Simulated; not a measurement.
# Y2Ru4Ge4, r2SCAN: a self-consistent calculation at fixed positions

Program: an electronic-structure code (development build), plane waves with its own PAW datasets. The cell is strained, with displaced atoms. It was generated, and needn't be a real material.

## Input

Lengths are in Å, energies in eV and positions fractional. Keys for the starting density, mixing and convergence are left out.

```yaml
crystal:
  lattice:
    - [-2.148039, 5.938283, 5.115254]
    - [4.141939, 0.00261, -0.069566]
    - [2.153259, 1.964855, -5.094234]
  atoms:
    - { symbol: "Y", position: [0.999991, 0.030505, 0.961148] }
    - { symbol: "Y", position: [0.486457, 0.051476, 0.4831] }
    - { symbol: Ru, position: [0.342777, 0.271134, 0.86068] }
    - { symbol: Ru, position: [0.860742, 0.290992, 0.411989] }
    - { symbol: Ru, position: [0.150082, 0.76622, 0.644627] }
    - { symbol: Ru, position: [0.640583, 0.726322, 0.121829] }
    - { symbol: Ge, position: [0.178965, 0.332226, 0.427812] }
    - { symbol: Ge, position: [0.656081, 0.382076, 0.918666] }
    - { symbol: Ge, position: [0.366366, 0.610998, 0.087952] }
    - { symbol: Ge, position: [0.782686, 0.694114, 0.54126] }
kpoints:
  mp_grid: { grid: [3, 5, 4], shift: [0.0, 0.5, 0.5] }
magnetization:
  spin_polarized: false
scf:
  occupations: { method: fermi_dirac }
  lower_state_search: "off"
hamiltonian:
  pseudopotentials: { kind: paw }
  xc: r2scan
basis:
  ecutwfc: 500
```

## Result

- Free energy: -48496.2729 eV per cell, -4849.6273 eV per atom (its zero depends on the PAW datasets)
- Energy extrapolated to zero smearing: -48496.1907 eV per cell
- Valence electrons: 142
- k-points at the start of the run: 30
- Spin: not polarised

Electrons near each atom are the smooth valence density's integral over a sphere (radii in Å: Y 1.40, Ru 1.40, Ge 1.40). The spheres may overlap, only waves up to 11 Å⁻¹ are summed, and the values aren't ionic charges.

| Atom | Electrons |
|---|---|
| Y 1 | 8.86 |
| Y 2 | 9.00 |
| Ru 3 | 15.79 |
| Ru 4 | 15.54 |
| Ru 5 | 15.56 |
| Ru 6 | 16.00 |
| Ge 7 | 13.72 |
| Ge 8 | 13.64 |
| Ge 9 | 14.14 |
| Ge 10 | 13.82 |

Long-wave Fourier components of the smooth valence density, as its integral over the cell times exp(-iG·r), in electrons:

| h k l | d, Å | Re | Im |
|---|---|---|---|
| 1 0 0 | 7.375 | -7.00 | -0.20 |
| 0 0 1 | 5.120 | -3.38 | 3.03 |
| 1 0 -1 | 5.063 | -38.8 | -5.70 |
| 1 -1 -1 | 3.877 | -7.50 | 2.26 |
| 0 1 0 | 3.789 | -17.7 | -2.73 |
| 2 0 0 | 3.688 | -21.4 | -2.56 |
| 1 0 1 | 3.675 | -15.0 | 1.83 |
| 0 1 1 | 3.628 | -3.66 | 7.54 |
| 2 0 -1 | 3.612 | 5.90 | 2.16 |
| 1 -1 0 | 3.587 | 15.6 | 0.09 |
| 2 -1 -1 | 3.264 | 6.28 | -3.74 |
| 1 1 0 | 3.188 | 0.05 | -5.56 |
| 1 1 1 | 2.861 | 10.0 | 5.80 |
| 2 -1 0 | 2.857 | 6.08 | 2.47 |

This state isn't known to be the ground state.
